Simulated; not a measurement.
# MgF2Be2, r2SCAN: a self-consistent calculation at fixed positions

Program: an electronic-structure code (development build), plane waves with its own PAW datasets. The cell is a known structure type with other elements put in, then strained and with its atoms displaced. It was generated, and needn't be a real material.

## Input

Lengths are in Å, energies in eV and positions fractional. Keys for the starting density, mixing and convergence are left out.

```yaml
crystal:
  lattice:
    - [1.542073, 2.640975, -0.001589]
    - [-1.50274, 2.618266, -0.003192]
    - [0.00276, -0.004753, 5.232461]
  atoms:
    - { symbol: Mg, position: [0.018076, 0.027224, 0.97499] }
    - { symbol: F, position: [0.300404, 0.359307, 0.292963] }
    - { symbol: F, position: [0.689606, 0.625492, 0.689226] }
    - { symbol: Be, position: [0.293625, 0.38096, 0.586829] }
    - { symbol: Be, position: [0.624788, 0.668608, 0.395994] }
kpoints:
  mp_grid: { grid: [7, 7, 4], shift: [0.5, 0.5, 0.5] }
magnetization:
  spin_polarized: false
scf:
  occupations: { method: cold, width: 0.218 }
  lower_state_search: "off"
hamiltonian:
  pseudopotentials: { kind: paw }
  xc: r2scan
basis:
  ecutwfc: 500
```

## Result

- Free energy: -3725.2529 eV per cell, -745.0506 eV per atom (its zero depends on the PAW datasets)
- Energy extrapolated to zero smearing: -3725.2538 eV per cell
- Valence electrons: 28
- k-points at the start of the run: 98
- Spin: not polarised

Electrons near each atom are the smooth valence density's integral over a sphere (radii in Å: Mg 1.40, F 0.96, Be 1.31). The spheres may overlap, only waves up to 11 Å⁻¹ are summed, and the values aren't ionic charges.

| Atom | Electrons |
|---|---|
| Mg 1 | 9.25 |
| F 2 | 6.89 |
| F 3 | 6.91 |
| Be 4 | 4.05 |
| Be 5 | 3.79 |

Long-wave Fourier components of the smooth valence density, as its integral over the cell times exp(-iG·r), in electrons:

| h k l | d, Å | Re | Im |
|---|---|---|---|
| 0 0 1 | 5.232 | 2.35 | 1.03 |
| 1 0 0 | 2.652 | 2.93 | -1.04 |
| 1 1 0 | 2.629 | 1.58 | -2.22 |
| 0 1 0 | 2.618 | -0.37 | -1.36 |
| 0 0 2 | 2.616 | -0.96 | 1.21 |
| 1 0 1 | 2.366 | -0.66 | -0.19 |
| 1 0 -1 | 2.366 | 15.1 | -1.86 |
| 1 1 -1 | 2.351 | -0.44 | -2.78 |
| 1 1 1 | 2.348 | 14.9 | 0.41 |
| 0 1 -1 | 2.343 | 14.2 | -2.13 |
| 0 1 1 | 2.340 | 2.08 | -0.64 |
| 1 0 2 | 1.863 | 11.6 | 1.94 |
| 1 0 -2 | 1.863 | 2.75 | -2.13 |
| 1 1 -2 | 1.856 | 11.3 | -3.32 |

This state isn't known to be the ground state.
